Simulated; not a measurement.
# Ni4Ce2Si4, PBE: a self-consistent calculation at fixed positions

Program: an electronic-structure code (development build), plane waves with its own PAW datasets. The cell matches entry 1526699 of the Crystallography Open Database, at 0.995 times its volume per atom.

## Input

Lengths are in Å, energies in eV and positions fractional. Keys for the starting density, mixing and convergence are left out.

```yaml
crystal:
  lattice:
    - [0.0, 0.0, 9.54037084]
    - [-4.0193155, 4.0193155, 0.0]
    - [2.00965775, 2.00965775, -4.77018542]
  atoms:
    - { symbol: Ni, position: [0.0, 0.75, 0.5], spin: 2.0 }
    - { symbol: Ni, position: [0.5, 0.25, 0.5], spin: 2.0 }
    - { symbol: Ni, position: [0.0, 0.25, 0.5], spin: 2.0 }
    - { symbol: Ni, position: [0.5, 0.75, 0.5], spin: 2.0 }
    - { symbol: Ce, position: [0.0, 0.0, 0.0], spin: 1.0 }
    - { symbol: Ce, position: [0.5, 0.5, 0.0], spin: 1.0 }
    - { symbol: Si, position: [0.371, 0.0, 0.0], spin: 0.0 }
    - { symbol: Si, position: [0.871, 0.5, 0.0], spin: 0.0 }
    - { symbol: Si, position: [0.129, 0.5, 0.0], spin: 0.0 }
    - { symbol: Si, position: [0.629, 0.0, 0.0], spin: 0.0 }
kpoints:
  mp_grid: { grid: [4, 3, 6], shift: [0.0, 0.0, 0.0] }
magnetization:
  spin_polarized: true
scf:
  occupations: { method: tetrahedron }
hamiltonian:
  pseudopotentials: { kind: paw }
  xc: pbe
basis:
  ecutwfc: 420
```

## Result

- Free energy: -39061.3710 eV per cell, -3906.1371 eV per atom (its zero depends on the PAW datasets)
- Valence electrons: 112
- k-points at the start of the run: 28
- Spin: collinear
- Total spin moment of the cell: about 0.3 μB

Electrons near each atom are the smooth valence density's integral over a sphere (radii in Å: Ni 1.38, Ce 1.40, Si 1.40). The spheres may overlap, only waves up to 11 Å⁻¹ are summed, and the values aren't ionic charges. The spin moments are the program's own, from other spheres that don't overlap.

| Atom | Electrons | Spin moment, μB |
|---|---|---|
| Ni 1 | 17.95 | 0.00 |
| Ni 2 | 17.95 | 0.00 |
| Ni 3 | 17.95 | 0.00 |
| Ni 4 | 17.95 | 0.00 |
| Ce 5 | 9.39 | 0.15 |
| Ce 6 | 9.39 | 0.15 |
| Si 7 | 3.73 | 0.00 |
| Si 8 | 3.73 | 0.00 |
| Si 9 | 3.73 | 0.00 |
| Si 10 | 3.73 | 0.00 |

Long-wave Fourier components of the smooth valence density, as its integral over the cell times exp(-iG·r), in electrons:

| h k l | d, Å | Re | Im |
|---|---|---|---|
| 2 0 -1 | 4.770 | -48.4 | 0.00 |
| 1 1 0 | 3.704 | 7.52 | 0.00 |
| 1 1 -1 | 3.704 | 7.52 | 0.00 |
| 1 -1 0 | 3.704 | 7.52 | 0.00 |
| 1 -1 -1 | 3.704 | 7.52 | 0.00 |
| 0 0 1 | 2.842 | -41.3 | 0.00 |
| 0 2 0 | 2.842 | -41.4 | 0.00 |
| 3 1 -1 | 2.494 | 7.77 | 0.00 |
| 3 -1 -1 | 2.494 | 7.77 | 0.00 |
| 3 1 -2 | 2.494 | 7.77 | 0.00 |
| 3 -1 -2 | 2.494 | 7.77 | 0.00 |
| 2 0 0 | 2.442 | 54.1 | 0.00 |
| 2 0 -2 | 2.442 | 54.1 | 0.00 |
| 2 2 -1 | 2.442 | 54.1 | 0.00 |

This state isn't known to be the ground state. An open f shell has many self-consistent states, and a run often ends in a higher one.
